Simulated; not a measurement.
# Ba2Sb2Li2, a composed functional: a self-consistent calculation at fixed positions

Program: an electronic-structure code (development build), plane waves with its own PAW datasets. The cell matches entry 2200086 of the Crystallography Open Database, at 1.024 times its volume per atom.

## Input

Lengths are in Å, energies in eV and positions fractional. Keys for the starting density, mixing and convergence are left out.

```yaml
crystal:
  lattice:
    - [4.937791, 0.0, 0.0]
    - [-2.468896, 4.276257, 0.0]
    - [0.0, 0.0, 9.086858]
  atoms:
    - { symbol: Ba, position: [0.0, 0.0, 0.0] }
    - { symbol: Ba, position: [0.0, 0.0, 0.5] }
    - { symbol: Sb, position: [0.6667, 0.3333, 0.25] }
    - { symbol: Sb, position: [0.3334, 0.6667, 0.75] }
    - { symbol: Li, position: [0.3333, 0.6667, 0.25] }
    - { symbol: Li, position: [0.6666, 0.3333, 0.75] }
kpoints:
  mp_grid: { grid: [3, 3, 1], shift: [0, 0, 0] }
magnetization:
  spin_polarized: false
scf:
  occupations: { method: fermi_dirac, width: 0.0436 }
hamiltonian:
  pseudopotentials: { kind: paw }
  xc: { preset: r2scan0, exx: 0.082 }
basis:
  ecutwfc: 500
```

## Result

The hybrid ran on the mesh above. Its free energy and density were then corrected to a 4×4×2 mesh, by adding the change that an r2SCAN run showed between the two meshes.

- Free energy: -25344.5149 eV per cell, -4224.0858 eV per atom (its zero depends on the PAW datasets)
- Valence electrons: 56
- k-points at the start of the run: 4
- Spin: not polarised

Electrons near each atom are the smooth valence density's integral over a sphere (radii in Å: Ba 1.40, Sb 1.40, Li 1.40). The spheres may overlap, only waves up to 11 Å⁻¹ are summed, and the values aren't ionic charges.

| Atom | Electrons |
|---|---|
| Ba 1 | 7.33 |
| Ba 2 | 7.33 |
| Sb 3 | 13.21 |
| Sb 4 | 13.21 |
| Li 5 | 2.61 |
| Li 6 | 2.61 |

Long-wave Fourier components of the smooth valence density, as its integral over the cell times exp(-iG·r), in electrons:

| h k l | d, Å | Re | Im |
|---|---|---|---|
| 0 0 2 | 4.543 | -16.4 | 0.00 |
| 0 1 0 | 4.276 | -2.56 | 0.00 |
| 1 -1 0 | 4.276 | -2.57 | 0.00 |
| 1 0 0 | 4.276 | -2.57 | 0.00 |
| 0 1 1 | 3.869 | -15.2 | 0.00 |
| 0 1 -1 | 3.869 | 15.2 | 0.00 |
| 1 -1 1 | 3.869 | -15.1 | 0.01 |
| 1 -1 -1 | 3.869 | 15.1 | -0.01 |
| 1 0 1 | 3.869 | 15.1 | -0.01 |
| 1 0 -1 | 3.869 | -15.1 | 0.01 |
| 0 1 2 | 3.114 | 18.3 | 0.00 |
| 0 1 -2 | 3.114 | 18.3 | 0.00 |
| 1 -1 2 | 3.114 | 18.3 | 0.00 |
| 1 -1 -2 | 3.114 | 18.3 | 0.00 |

This state isn't known to be the ground state.
